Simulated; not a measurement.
# Cl6Rb2Se, a composed functional: a self-consistent calculation at fixed positions

Program: an electronic-structure code (development build), plane waves with its own PAW datasets. The cell is a crystal's, with a point defect. It was generated, and needn't be a real material.

## Input

Lengths are in Å, energies in eV and positions fractional. Keys for the starting density, mixing and convergence are left out.

```yaml
crystal:
  lattice:
    - [0.050094, 5.1487, 4.737336]
    - [5.043307, 0.024228, 4.763202]
    - [5.095607, 5.226866, -0.028072]
  atoms:
    - { symbol: Cl, position: [0.977511, 0.017679, 0.028694] }
    - { symbol: Rb, position: [0.250336, 0.232619, 0.269862] }
    - { symbol: Rb, position: [0.724321, 0.741309, 0.795618] }
    - { symbol: Cl, position: [0.763472, 0.241358, 0.252398] }
    - { symbol: Cl, position: [0.228513, 0.746007, 0.234134] }
    - { symbol: Se, position: [0.258014, 0.777172, 0.738939] }
    - { symbol: Cl, position: [0.774479, 0.224412, 0.752594] }
    - { symbol: Cl, position: [0.255288, 0.227114, 0.783003] }
    - { symbol: Cl, position: [0.803579, 0.728087, 0.264819] }
kpoints:
  mp_grid: { grid: [3, 3, 3], shift: [0.5, 0.0, 0.0] }
magnetization:
  spin_polarized: false
scf:
  occupations: { method: fermi_dirac }
  lower_state_search: "off"
hamiltonian:
  pseudopotentials: { kind: paw }
  xc: { exchange: { rpbe: 0.86, rpw86: 0.14 }, correlation: pbe }
basis:
  ecutwfc: 420
```

## Result

- Free energy: -18547.6964 eV per cell, -2060.8552 eV per atom (its zero depends on the PAW datasets)
- Energy extrapolated to zero smearing: -18547.5866 eV per cell
- Valence electrons: 76
- k-points at the start of the run: 14
- Spin: not polarised

Electrons near each atom are the smooth valence density's integral over a sphere (radii in Å: Cl 1.28, Rb 1.40, Se 1.40). The spheres may overlap, only waves up to 11 Å⁻¹ are summed, and the values aren't ionic charges.

| Atom | Electrons |
|---|---|
| Cl 1 | 6.17 |
| Rb 2 | 7.47 |
| Rb 3 | 7.46 |
| Cl 4 | 6.19 |
| Cl 5 | 6.16 |
| Se 6 | 14.69 |
| Cl 7 | 6.12 |
| Cl 8 | 6.13 |
| Cl 9 | 6.16 |

Long-wave Fourier components of the smooth valence density, as the integral over the cell of the density times exp(-iG·r), in electrons:

| h k l | d, Å | Re | Im |
|---|---|---|---|
| 0 0 1 | 5.816 | 6.87 | 7.10 |
| 1 1 1 | 5.771 | 9.68 | 7.37 |
| 0 1 0 | 5.740 | 9.46 | 7.66 |
| 1 0 0 | 5.700 | 7.53 | -8.05 |
| 1 0 1 | 5.175 | 11.0 | -2.82 |
| 0 1 1 | 5.044 | -5.19 | 2.70 |
| 1 1 0 | 4.764 | 11.2 | -3.64 |
| 1 1 2 | 3.648 | -3.10 | -6.93 |
| 1 -1 0 | 3.576 | -2.73 | -1.70 |
| 0 1 -1 | 3.524 | 12.6 | -2.30 |
| 2 1 1 | 3.486 | 13.8 | -0.50 |
| 1 0 -1 | 3.464 | -2.79 | 5.48 |
| 1 2 1 | 3.463 | -2.00 | 5.35 |
| 1 0 2 | 3.115 | -0.81 | 6.77 |

This state isn't known to be the ground state.
